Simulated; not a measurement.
# SnB2O6Mg, Hartree-Fock: a self-consistent calculation at fixed positions

Program: an electronic-structure code (development build), plane waves with its own PAW datasets. The cell is strained, with displaced atoms. It was generated, and needn't be a real material.

## Input

Lengths are in Å, energies in eV and positions fractional. Keys for the starting density, mixing and convergence are left out.

```yaml
crystal:
  lattice:
    - [2.492677, 3.880834, 0.070375]
    - [-2.348735, 3.797729, 0.092211]
    - [-2.419802, 1.337452, 5.067617]
  atoms:
    - { symbol: Sn, position: [0.534311, 0.99791, 0.47701] }
    - { symbol: B, position: [0.238255, 0.483817, 0.786126] }
    - { symbol: B, position: [0.710267, 0.555282, 0.193129] }
    - { symbol: O, position: [0.473337, 0.275198, 0.716105] }
    - { symbol: O, position: [0.210901, 0.793162, 0.730703] }
    - { symbol: O, position: [0.945361, 0.535871, 0.718619] }
    - { symbol: O, position: [0.459285, 0.767232, 0.254281] }
    - { symbol: O, position: [0.78714, 0.190929, 0.286531] }
    - { symbol: O, position: [0.982158, 0.542422, 0.255712] }
    - { symbol: Mg, position: [0.973782, 0.003068, 0.976073] }
kpoints:
  mp_grid: { grid: [3, 4, 2], shift: [0, 0, 0] }
magnetization:
  spin_polarized: false
scf:
  occupations: { method: cold, width: 0.0498 }
hamiltonian:
  pseudopotentials: { kind: paw }
  xc: hf
basis:
  ecutwfc: 420
```

## Result

The hybrid ran on the mesh above. Its free energy and density were then corrected to a 5×5×4 mesh, by adding the change that a PBE run showed between the two meshes.

- Free energy: -11543.4858 eV per cell, -1154.3486 eV per atom (its zero depends on the PAW datasets)
- Valence electrons: 66
- k-points at the start of the run: 14
- Spin: not polarised

Electrons near each atom are the smooth valence density's integral over a sphere (radii in Å: Sn 1.40, B 1.15, O 0.95, Mg 1.40). The spheres may overlap, only waves up to 11 Å⁻¹ are summed, and the values aren't ionic charges.

| Atom | Electrons |
|---|---|
| Sn 1 | 12.49 |
| B 2 | 6.91 |
| B 3 | 6.31 |
| O 4 | 6.09 |
| O 5 | 6.17 |
| O 6 | 6.18 |
| O 7 | 6.10 |
| O 8 | 6.15 |
| O 9 | 6.12 |
| Mg 10 | 9.37 |

Long-wave Fourier components of the smooth valence density, as the integral over the cell of the density times exp(-iG·r), in electrons:

| h k l | d, Å | Re | Im |
|---|---|---|---|
| 0 0 1 | 5.026 | -5.88 | -0.29 |
| 1 0 0 | 4.025 | 0.60 | 3.48 |
| 0 1 1 | 3.920 | -0.25 | -1.04 |
| 1 1 0 | 3.681 | -1.00 | 3.82 |
| 1 0 -1 | 3.622 | 4.78 | -3.73 |
| 0 1 0 | 3.509 | 6.91 | 3.01 |
| 1 1 1 | 3.477 | 5.09 | -0.09 |
| 1 0 1 | 2.813 | 22.8 | 1.18 |
| 0 1 2 | 2.794 | 22.6 | 3.32 |
| 1 1 -1 | 2.635 | 21.0 | -2.86 |
| 0 0 2 | 2.513 | -12.0 | 1.81 |
| 1 0 -2 | 2.426 | 0.57 | 2.15 |
| 1 1 2 | 2.419 | -0.38 | 3.98 |
| 1 -1 -1 | 2.419 | 3.67 | -3.81 |

This state isn't known to be the ground state.
